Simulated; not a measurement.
# Li4Si2Ba2, a composed functional: a self-consistent calculation at fixed positions

Program: an electronic-structure code (development build), plane waves with its own PAW datasets. The cell is a slab in vacuum. It was generated, and needn't be a real material.

## Input

Lengths are in Å, energies in eV and positions fractional. Keys for the starting density, mixing and convergence are left out.

```yaml
crystal:
  lattice:
    - [7.787735, 0.0, 0.0]
    - [-2.80846, 7.44861, 0.0]
    - [0.0, 0.0, 19.25645815]
  atoms:
    - { symbol: Li, position: [0.35171, 0.434076, 0.55858965] }
    - { symbol: Li, position: [0.497278, 0.819107, 0.46685007] }
    - { symbol: Li, position: [0.368652, 0.291069, 0.44141035] }
    - { symbol: Li, position: [0.18921, 0.899068, 0.52372618] }
    - { symbol: Si, position: [0.224436, 0.569162, 0.4653898] }
    - { symbol: Si, position: [0.491197, 0.161504, 0.53429036] }
    - { symbol: Ba, position: [0.897222, 0.138126, 0.51592841] }
    - { symbol: Ba, position: [0.791613, 0.593155, 0.48789233] }
kpoints:
  mp_grid: { grid: [3, 3, 1], shift: [0.5, 0.0, 0.0] }
magnetization:
  spin_polarized: false
scf:
  occupations: { method: fermi_dirac, width: 0.0633 }
  lower_state_search: "off"
hamiltonian:
  pseudopotentials: { kind: paw }
  xc: { exchange: b88, correlation: pbe }
efield:
  axis: 3
  dipole_correction: true
basis:
  ecutwfc: 420
```

## Result

- Free energy: -14040.9684 eV per cell, -1755.1210 eV per atom (its zero depends on the PAW datasets)
- Energy extrapolated to zero smearing: -14040.9220 eV per cell
- Valence electrons: 40
- k-points at the start of the run: 5
- Spin: not polarised

Electrons near each atom are the smooth valence density's integral over a sphere (radii in Å: Li 1.40, Si 1.40, Ba 1.40). The spheres may overlap, only waves up to 11 Å⁻¹ are summed, and the values aren't ionic charges.

| Atom | Electrons |
|---|---|
| Li 1 | 2.60 |
| Li 2 | 2.63 |
| Li 3 | 2.61 |
| Li 4 | 2.55 |
| Si 5 | 3.00 |
| Si 6 | 3.00 |
| Ba 7 | 7.35 |
| Ba 8 | 7.35 |

Long-wave Fourier components of the smooth valence density, as the integral over the cell of the density times exp(-iG·r), in electrons:

| h k l | d, Å | Re | Im |
|---|---|---|---|
| 0 0 1 | 19.256 | -38.2 | 0.05 |
| 0 0 2 | 9.628 | 33.3 | -0.09 |
| 0 1 0 | 7.449 | -2.71 | -2.86 |
| 1 0 0 | 7.287 | 0.29 | 2.03 |
| 0 1 1 | 6.947 | 4.08 | 4.13 |
| 0 1 -1 | 6.947 | 0.84 | 1.00 |
| 1 0 1 | 6.815 | -0.78 | -2.00 |
| 1 0 -1 | 6.815 | -0.31 | -2.55 |
| 1 -1 0 | 6.474 | 1.68 | 0.09 |
| 0 0 3 | 6.419 | -26.6 | 0.13 |
| 1 -1 1 | 6.137 | -1.58 | -0.01 |
| 1 -1 -1 | 6.137 | -1.60 | -0.09 |
| 0 1 2 | 5.891 | -4.69 | -4.59 |
| 0 1 -2 | 5.891 | 1.13 | 1.03 |

This state isn't known to be the ground state.
